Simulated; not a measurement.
# BaTiO3, a composed functional: a self-consistent calculation at fixed positions

Program: an electronic-structure code (development build), plane waves with its own PAW datasets. The cell matches entry 9016624 of the Crystallography Open Database, at 0.995 times its volume per atom.

## Input

Lengths are in Å, energies in eV and positions fractional. Keys for the starting density, mixing and convergence are left out.

```yaml
crystal:
  lattice:
    - [3.99699526, 0.0, 0.0]
    - [0.01143938, 3.9969753, 0.0]
    - [0.01143938, 0.01140943, 3.99696532]
  atoms:
    - { symbol: Ba, position: [0.0, 0.0, 0.0] }
    - { symbol: Ti, position: [0.4893, 0.4893, 0.4893] }
    - { symbol: O, position: [0.5113, 0.5113, 0.02] }
    - { symbol: O, position: [0.02, 0.5113, 0.5113] }
    - { symbol: O, position: [0.5113, 0.02, 0.5113] }
kpoints:
  mp_grid: { grid: [5, 5, 5], shift: [0.5, 0.5, 0.5] }
magnetization:
  spin_polarized: false
scf:
  occupations: { method: fermi_dirac }
  lower_state_search: "off"
hamiltonian:
  pseudopotentials: { kind: paw }
  xc: { exchange: rpbe, correlation: lda }
basis:
  ecutwfc: 420
```

## Result

- Free energy: -10289.3067 eV per cell, -2057.8613 eV per atom (its zero depends on the PAW datasets)
- Energy extrapolated to zero smearing: -10289.3067 eV per cell
- Valence electrons: 40
- k-points at the start of the run: 19
- Spin: not polarised

Electrons near each atom are the smooth valence density's integral over a sphere (radii in Å: Ba 1.40, Ti 1.40, O 0.95). The spheres may overlap, only waves up to 11 Å⁻¹ are summed, and the values aren't ionic charges.

| Atom | Electrons |
|---|---|
| Ba 1 | 7.48 |
| Ti 2 | 11.91 |
| O 3 | 5.78 |
| O 4 | 5.78 |
| O 5 | 5.78 |

Long-wave Fourier components of the smooth valence density, as its integral over the cell times exp(-iG·r), in electrons:

| h k l | d, Å | Re | Im |
|---|---|---|---|
| 0 0 1 | 3.997 | -8.56 | -0.52 |
| 0 1 0 | 3.997 | -8.56 | -0.52 |
| 1 0 0 | 3.997 | -8.56 | -0.52 |
| 0 1 1 | 2.830 | 5.63 | 2.06 |
| 1 0 1 | 2.830 | 5.63 | 2.06 |
| 1 1 0 | 2.830 | 5.63 | 2.06 |
| 0 1 -1 | 2.822 | 5.54 | 0.00 |
| 1 0 -1 | 2.822 | 5.54 | 0.00 |
| 1 -1 0 | 2.822 | 5.54 | 0.00 |
| 1 1 1 | 2.314 | 6.91 | -4.14 |
| 1 -1 -1 | 2.305 | 7.11 | 1.38 |
| 1 1 -1 | 2.305 | 7.11 | -1.38 |
| 1 -1 1 | 2.305 | 7.11 | -1.38 |
| 0 0 2 | 1.998 | 14.8 | -1.02 |

This state isn't known to be the ground state.
